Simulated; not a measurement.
# PbSr3O, r2SCAN: a self-consistent calculation at fixed positions

Program: an electronic-structure code (development build), plane waves with its own PAW datasets. The cell is a slab in vacuum. It was generated, and needn't be a real material.

## Input

Lengths are in Å, energies in eV and positions fractional. Keys for the starting density, mixing and convergence are left out.

```yaml
crystal:
  lattice:
    - [4.993996, 0.0, 0.0]
    - [0.115722, -4.964245, 0.0]
    - [0.0, 0.0, 14.870429]
  atoms:
    - { symbol: Pb, position: [0.486551, 0.494228, 0.262528] }
    - { symbol: Sr, position: [0.991578, 0.982695, 0.254317] }
    - { symbol: Sr, position: [0.510607, 0.982647, 0.064996] }
    - { symbol: Sr, position: [0.981985, 0.555281, 0.099141] }
    - { symbol: O, position: [0.923936, 0.058329, 0.103886] }
kpoints:
  mp_grid: { grid: [4, 4, 1], shift: [0.5, 0.0, 0.0] }
magnetization:
  spin_polarized: false
scf:
  occupations: { method: methfessel_paxton, width: 0.0598 }
  lower_state_search: "off"
hamiltonian:
  pseudopotentials: { kind: paw }
  xc: r2scan
basis:
  ecutwfc: 500
```

## Result

- Free energy: -23157.2389 eV per cell, -4631.4478 eV per atom (its zero depends on the PAW datasets)
- Energy extrapolated to zero smearing: -23157.2380 eV per cell
- Valence electrons: 50
- k-points at the start of the run: 8
- Spin: not polarised

Electrons near each atom are the smooth valence density's integral over a sphere (radii in Å: Pb 1.40, Sr 1.40, O 0.95). The spheres may overlap, only waves up to 11 Å⁻¹ are summed, and the values aren't ionic charges.

| Atom | Electrons |
|---|---|
| Pb 1 | 12.09 |
| Sr 2 | 8.10 |
| Sr 3 | 8.15 |
| Sr 4 | 8.12 |
| O 5 | 5.72 |

Long-wave Fourier components of the smooth valence density, as the integral over the cell of the density times exp(-iG·r), in electrons:

| h k l | d, Å | Re | Im |
|---|---|---|---|
| 0 0 1 | 14.870 | 19.9 | -36.2 |
| 0 0 2 | 7.435 | -11.0 | -17.6 |
| 1 0 0 | 4.993 | 0.89 | 3.30 |
| 0 1 0 | 4.964 | 1.38 | 1.52 |
| 0 0 3 | 4.957 | 1.07 | -0.90 |
| 1 0 1 | 4.733 | 5.46 | 2.80 |
| 1 0 -1 | 4.733 | 2.17 | 3.50 |
| 0 1 1 | 4.709 | 6.57 | 2.87 |
| 0 1 -1 | 4.709 | 4.91 | -0.85 |
| 1 0 2 | 4.145 | 5.90 | -5.45 |
| 1 0 -2 | 4.145 | -1.07 | 8.78 |
| 0 1 2 | 4.129 | 7.94 | -4.82 |
| 0 1 -2 | 4.129 | 6.46 | 5.33 |
| 0 0 4 | 3.718 | 5.03 | -15.4 |

This state isn't known to be the ground state.
